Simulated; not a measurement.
# Se3TiZr, PBE: a self-consistent calculation at fixed positions

Program: an electronic-structure code (development build), plane waves with its own PAW datasets. The cell is a crystal's, with a point defect. It was generated, and needn't be a real material.

## Input

Lengths are in Å, energies in eV and positions fractional. Keys for the starting density, mixing and convergence are left out.

```yaml
crystal:
  lattice:
    - [6.227966, -0.040364, 0.249668]
    - [-0.024278, 3.681719, -0.072403]
    - [0.253761, -0.122349, 6.429198]
  atoms:
    - { symbol: Se, position: [0.254859, 0.02621, 0.334727] }
    - { symbol: Se, position: [0.750505, 0.017678, 0.675866] }
    - { symbol: Ti, position: [0.000937, 0.01391, 0.993218] }
    - { symbol: Se, position: [0.756164, 0.50495, 0.170398] }
    - { symbol: Zr, position: [0.001751, 0.496541, 0.502578] }
kpoints:
  mp_grid: { grid: [3, 5, 3], shift: [0.0, 0.5, 0.5] }
magnetization:
  spin_polarized: false
scf:
  occupations: { method: fermi_dirac, width: 0.0176 }
  lower_state_search: "off"
hamiltonian:
  pseudopotentials: { kind: paw }
  xc: pbe
basis:
  ecutwfc: 420
```

## Result

- Free energy: -23094.6593 eV per cell, -4618.9319 eV per atom (its zero depends on the PAW datasets)
- Energy extrapolated to zero smearing: -23094.6568 eV per cell
- Valence electrons: 72
- k-points at the start of the run: 23
- Spin: not polarised

Electrons near each atom are the smooth valence density's integral over a sphere (radii in Å: Se 1.40, Ti 1.40, Zr 1.40). The spheres may overlap, only waves up to 11 Å⁻¹ are summed, and the values aren't ionic charges.

| Atom | Electrons |
|---|---|
| Se 1 | 15.13 |
| Se 2 | 15.12 |
| Ti 3 | 10.61 |
| Se 4 | 15.02 |
| Zr 5 | 10.07 |

Long-wave Fourier components of the smooth valence density, as its integral over the cell times exp(-iG·r), in electrons:

| h k l | d, Å | Re | Im |
|---|---|---|---|
| 0 0 1 | 6.410 | -6.47 | -11.7 |
| 1 0 0 | 6.213 | 20.3 | 14.4 |
| 1 0 1 | 4.649 | -10.6 | 7.78 |
| 1 0 -1 | 4.295 | 12.9 | 6.71 |
| 0 1 0 | 3.679 | 13.0 | -3.89 |
| 0 1 -1 | 3.245 | -2.26 | -9.44 |
| 0 0 2 | 3.205 | -4.60 | -8.28 |
| 1 -1 0 | 3.181 | 1.51 | -10.3 |
| 1 1 0 | 3.151 | -0.39 | -11.8 |
| 0 1 1 | 3.140 | -2.64 | 11.6 |
| 2 0 0 | 3.107 | -19.6 | 1.63 |
| 1 0 2 | 2.945 | 39.8 | -7.23 |
| 1 -1 1 | 2.937 | -15.7 | -6.03 |
| 2 0 1 | 2.886 | 7.71 | 9.59 |

This state isn't known to be the ground state.
